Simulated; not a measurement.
# Sr3OPb, B3LYP5: a self-consistent calculation at fixed positions

Program: an electronic-structure code (development build), plane waves with its own PAW datasets. The cell is a crystal's, with a point defect. It was generated, and needn't be a real material.

## Input

Lengths are in Å, energies in eV and positions fractional. Keys for the starting density, mixing and convergence are left out.

```yaml
crystal:
  lattice:
    - [5.259862, 0.135704, 0.039201]
    - [0.135704, 5.260172, 0.163272]
    - [0.039201, 0.163272, 4.904288]
  atoms:
    - { symbol: Sr, position: [0.988154, 0.988497, 0.998313] }
    - { symbol: O, position: [0.496595, 0.496219, 0.493961] }
    - { symbol: Sr, position: [0.009674, 0.491873, 0.495191] }
    - { symbol: Sr, position: [0.508146, 0.005754, 0.512287] }
    - { symbol: Pb, position: [0.502619, 0.496573, 0.008779] }
kpoints:
  mp_grid: { grid: [2, 2, 3], shift: [0, 0, 0] }
magnetization:
  spin_polarized: false
scf:
  occupations: { method: fermi_dirac }
hamiltonian:
  pseudopotentials: { kind: paw }
  xc: b3lyp5
basis:
  ecutwfc: 420
```

## Result

The hybrid ran on the mesh above. Its free energy and density were then corrected to a 4×4×4 mesh, by adding the change that a BLYP run showed between the two meshes.

- Free energy: -23137.7989 eV per cell, -4627.5598 eV per atom (its zero depends on the PAW datasets)
- Valence electrons: 50
- k-points at the start of the run: 8
- Spin: not polarised

Electrons near each atom are the smooth valence density's integral over a sphere (radii in Å: Sr 1.40, O 0.95, Pb 1.40). The spheres may overlap, only waves up to 11 Å⁻¹ are summed, and the values aren't ionic charges.

| Atom | Electrons |
|---|---|
| Sr 1 | 8.08 |
| O 2 | 5.64 |
| Sr 3 | 8.09 |
| Sr 4 | 8.08 |
| Pb 5 | 12.14 |

Long-wave Fourier components of the smooth valence density, as the integral over the cell of the density times exp(-iG·r), in electrons:

| h k l | d, Å | Re | Im |
|---|---|---|---|
| 1 0 0 | 5.254 | -9.49 | 0.54 |
| 0 1 0 | 5.247 | -9.47 | -0.49 |
| 0 0 1 | 4.896 | -1.67 | -0.39 |
| 1 1 0 | 3.811 | 8.60 | 1.70 |
| 0 1 1 | 3.699 | 1.45 | 2.18 |
| 1 -1 0 | 3.622 | 8.46 | 0.37 |
| 1 0 1 | 3.606 | 1.45 | 0.86 |
| 1 0 -1 | 3.559 | 1.53 | 0.60 |
| 0 1 -1 | 3.471 | 1.57 | -0.49 |
| 1 1 1 | 3.092 | 17.1 | -0.71 |
| 1 -1 -1 | 2.962 | 16.2 | -0.10 |
| 1 1 -1 | 2.929 | 16.0 | 0.76 |
| 1 -1 1 | 2.864 | 15.5 | -1.51 |
| 2 0 0 | 2.627 | 22.2 | -0.31 |

This state isn't known to be the ground state.
